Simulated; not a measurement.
# B2Na2P4K4, BLYP: a self-consistent calculation at fixed positions

Program: an electronic-structure code (development build), plane waves with its own PAW datasets. The cell is a known structure type with other elements put in, at an estimated volume, with no exact symmetry. It was generated, and needn't be a real material.

## Input

Lengths are in Å, energies in eV and positions fractional. Keys for the starting density, mixing and convergence are left out.

```yaml
crystal:
  lattice:
    - [0.01587805, 4.91437143, 0.0336038]
    - [6.19812949, -2.43725353, -0.0065159]
    - [-0.07205889, 2.38732337, -10.22685803]
  atoms:
    - { symbol: B, position: [0.509853, 0.989722, 0.995858] }
    - { symbol: Na, position: [0.315146, 0.456229, 0.854606] }
    - { symbol: Na, position: [0.71401, 0.542641, 0.125266] }
    - { symbol: P, position: [0.438678, 0.306997, 0.374386] }
    - { symbol: P, position: [0.546375, 0.701124, 0.628377] }
    - { symbol: K, position: [0.020606, 0.849572, 0.820764] }
    - { symbol: K, position: [0.956458, 0.134377, 0.18605] }
    - { symbol: B, position: [0.512379, 0.488721, 0.487002] }
    - { symbol: P, position: [0.330794, 0.767962, 0.079828] }
    - { symbol: P, position: [0.662554, 0.22618, 0.919584] }
    - { symbol: K, position: [0.145882, 0.762638, 0.409967] }
    - { symbol: K, position: [0.853357, 0.249586, 0.581644] }
kpoints:
  mp_grid: { grid: [4, 3, 2], shift: [0.0, 0.0, 0.5] }
magnetization:
  spin_polarized: false
scf:
  occupations: { method: fermi_dirac }
  lower_state_search: "off"
hamiltonian:
  pseudopotentials: { kind: paw }
  xc: blyp
basis:
  ecutwfc: 420
```

## Result

- Free energy: -12509.5308 eV per cell, -1042.4609 eV per atom (its zero depends on the PAW datasets)
- Energy extrapolated to zero smearing: -12509.5308 eV per cell
- Valence electrons: 80
- k-points at the start of the run: 12
- Spin: not polarised

Electrons near each atom are the smooth valence density's integral over a sphere (radii in Å: B 1.15, Na 1.40, P 1.39, K 1.40). The spheres may overlap, only waves up to 11 Å⁻¹ are summed, and the values aren't ionic charges.

| Atom | Electrons |
|---|---|
| B 1 | 3.47 |
| Na 2 | 8.31 |
| Na 3 | 8.31 |
| P 4 | 4.97 |
| P 5 | 4.54 |
| K 6 | 7.84 |
| K 7 | 7.83 |
| B 8 | 3.16 |
| P 9 | 4.96 |
| P 10 | 4.90 |
| K 11 | 7.85 |
| K 12 | 7.85 |

Long-wave Fourier components of the smooth valence density, as its integral over the cell times exp(-iG·r), in electrons:

| h k l | d, Å | Re | Im |
|---|---|---|---|
| 0 0 1 | 10.243 | 5.55 | 0.17 |
| 0 1 0 | 6.206 | -7.31 | 0.53 |
| 0 1 -1 | 5.330 | 1.72 | 2.15 |
| 0 1 1 | 5.286 | -0.74 | -0.02 |
| 0 0 2 | 5.121 | 3.82 | 0.92 |
| 1 0 0 | 4.484 | 2.17 | 1.30 |
| 1 -1 0 | 4.459 | 2.10 | -0.84 |
| 1 0 1 | 4.453 | 0.09 | -0.10 |
| 1 -1 1 | 4.441 | -1.45 | 0.34 |
| 0 1 -2 | 3.968 | 0.94 | -0.39 |
| 0 1 2 | 3.932 | -6.11 | 0.11 |
| 1 0 -1 | 3.832 | -6.94 | 2.40 |
| 1 -1 -1 | 3.808 | 10.2 | -1.67 |
| 1 -1 2 | 3.776 | -2.84 | 0.15 |

This state isn't known to be the ground state.
